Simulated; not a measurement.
# Pt4Ge4Te4, PBE: a self-consistent calculation at fixed positions

Program: an electronic-structure code (development build), plane waves with its own PAW datasets. The cell is a known structure type with other elements put in, at an estimated volume. It was generated, and needn't be a real material.

## Input

Lengths are in Å, energies in eV and positions fractional. Keys for the starting density, mixing and convergence are left out.

```yaml
crystal:
  lattice:
    - [6.312193, 0.0, 0.0]
    - [0.0, 6.312193, 0.0]
    - [0.0, 0.0, 6.312193]
  atoms:
    - { symbol: Pt, position: [0.99802, 0.99802, 0.99802] }
    - { symbol: Pt, position: [0.50198, 0.00198, 0.49802] }
    - { symbol: Pt, position: [0.49802, 0.50198, 0.00198] }
    - { symbol: Pt, position: [0.00198, 0.49802, 0.50198] }
    - { symbol: Ge, position: [0.62709, 0.62709, 0.62709] }
    - { symbol: Ge, position: [0.87291, 0.37291, 0.12709] }
    - { symbol: Ge, position: [0.12709, 0.87291, 0.37291] }
    - { symbol: Ge, position: [0.37291, 0.12709, 0.87291] }
    - { symbol: Te, position: [0.37278, 0.37278, 0.37278] }
    - { symbol: Te, position: [0.12722, 0.62722, 0.87278] }
    - { symbol: Te, position: [0.87278, 0.12722, 0.62722] }
    - { symbol: Te, position: [0.62722, 0.87278, 0.12722] }
kpoints:
  mp_grid: { grid: [3, 3, 3], shift: [0.5, 0.5, 0.5] }
magnetization:
  spin_polarized: false
scf:
  occupations: { method: methfessel_paxton, width: 0.1739 }
  lower_state_search: "off"
hamiltonian:
  pseudopotentials: { kind: paw }
  xc: pbe
basis:
  ecutwfc: 420
```

## Result

- Free energy: -95196.4771 eV per cell, -7933.0398 eV per atom (its zero depends on the PAW datasets)
- Energy extrapolated to zero smearing: -95196.4783 eV per cell
- Valence electrons: 192
- k-points at the start of the run: 4
- Spin: not polarised

Electrons near each atom are the smooth valence density's integral over a sphere (radii in Å: Pt 1.40, Ge 1.40, Te 1.40). The spheres may overlap, only waves up to 11 Å⁻¹ are summed, and the values aren't ionic charges.

| Atom | Electrons |
|---|---|
| Pt 1 | 17.16 |
| Pt 2 | 17.16 |
| Pt 3 | 17.16 |
| Pt 4 | 17.16 |
| Ge 5 | 12.82 |
| Ge 6 | 12.82 |
| Ge 7 | 12.82 |
| Ge 8 | 12.82 |
| Te 9 | 14.20 |
| Te 10 | 14.20 |
| Te 11 | 14.20 |
| Te 12 | 14.20 |

Long-wave Fourier components of the smooth valence density, as its integral over the cell times exp(-iG·r), in electrons:

| h k l | d, Å | Re | Im |
|---|---|---|---|
| 0 1 1 | 4.463 | 0.00 | 1.96 |
| 0 1 -1 | 4.463 | 0.00 | 1.96 |
| 1 0 1 | 4.463 | 0.00 | 1.96 |
| 1 0 -1 | 4.463 | 0.00 | -1.96 |
| 1 1 0 | 4.463 | 0.00 | 1.96 |
| 1 -1 0 | 4.463 | 0.00 | 1.96 |
| 1 1 1 | 3.644 | 21.4 | 0.42 |
| 1 1 -1 | 3.644 | 21.4 | -0.42 |
| 1 -1 1 | 3.644 | 21.4 | -0.42 |
| 1 -1 -1 | 3.644 | 21.4 | 0.42 |
| 0 0 2 | 3.156 | 43.4 | 0.00 |
| 0 2 0 | 3.156 | 43.4 | 0.00 |
| 2 0 0 | 3.156 | 43.4 | 0.00 |
| 0 1 2 | 2.823 | 0.00 | 2.19 |

This state isn't known to be the ground state.
